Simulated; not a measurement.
# Ga2F6, PBE with spin-orbit coupling: a self-consistent calculation at fixed positions

Program: an electronic-structure code (development build), plane waves with its own PAW datasets. The cell matches entry 8100893 of the Crystallography Open Database, at 1.000 times its volume per atom.

## Input

Lengths are in Å, energies in eV and positions fractional. Keys for the starting density, mixing and convergence are left out.

```yaml
crystal:
  lattice:
    - [2.50564165, 1.44663311, 4.32938083]
    - [-2.50564165, 1.44663311, 4.32938083]
    - [0.0, -2.89326622, 4.32938083]
  atoms:
    - { symbol: Ga, position: [0.0, 0.0, 0.0] }
    - { symbol: Ga, position: [0.5, 0.5, 0.5] }
    - { symbol: F, position: [0.1424, 0.75, 0.3575] }
    - { symbol: F, position: [0.3575, 0.1424, 0.75] }
    - { symbol: F, position: [0.75, 0.3575, 0.1424] }
    - { symbol: F, position: [0.8576, 0.25, 0.6425] }
    - { symbol: F, position: [0.6425, 0.8576, 0.25] }
    - { symbol: F, position: [0.25, 0.6425, 0.8576] }
kpoints:
  mp_grid: { grid: [5, 5, 5], shift: [0.5, 0.5, 0.5] }
magnetization:
  noncollinear: true
  spin_orbit: true
scf:
  occupations: { method: fermi_dirac, width: 0.0347 }
hamiltonian:
  pseudopotentials: { kind: paw_fr }
  xc: pbe
basis:
  ecutwfc: 420
```

## Result

- Free energy: -12420.3506 eV per cell, -1552.5438 eV per atom (its zero depends on the PAW datasets)
- Energy extrapolated to zero smearing: -12420.3506 eV per cell
- Valence electrons: 68
- k-points at the start of the run: 23
- Spin: spinor wavefunctions, with every site's spin moment under 0.01 μB

Electrons near each atom are the smooth valence density's integral over a sphere (radii in Å: Ga 1.40, F 0.96). The spheres may overlap, only waves up to 11 Å⁻¹ are summed, and the values aren't ionic charges.

| Atom | Electrons |
|---|---|
| Ga 1 | 13.33 |
| Ga 2 | 13.33 |
| F 3 | 6.78 |
| F 4 | 6.78 |
| F 5 | 6.78 |
| F 6 | 6.78 |
| F 7 | 6.78 |
| F 8 | 6.78 |

Long-wave Fourier components of the smooth valence density, as its integral over the cell times exp(-iG·r), in electrons:

| h k l | d, Å | Re | Im |
|---|---|---|---|
| 1 1 1 | 4.329 | 0.02 | 0.00 |
| 0 1 1 | 3.608 | 25.9 | 0.00 |
| 1 0 1 | 3.608 | 25.9 | 0.00 |
| 1 1 0 | 3.608 | 25.9 | 0.00 |
| 1 1 2 | 2.600 | 10.9 | 0.00 |
| 1 2 1 | 2.600 | 10.9 | 0.00 |
| 2 1 1 | 2.600 | 10.9 | 0.00 |
| 1 -1 0 | 2.506 | 3.09 | 0.00 |
| 0 1 -1 | 2.506 | 3.09 | 0.00 |
| 1 0 -1 | 2.506 | 3.09 | 0.00 |
| 0 1 2 | 2.169 | -19.3 | 0.00 |
| 0 2 1 | 2.169 | 19.3 | 0.00 |
| 2 0 1 | 2.169 | -19.3 | 0.00 |
| 1 0 2 | 2.169 | 19.3 | 0.00 |

This state isn't known to be the ground state.
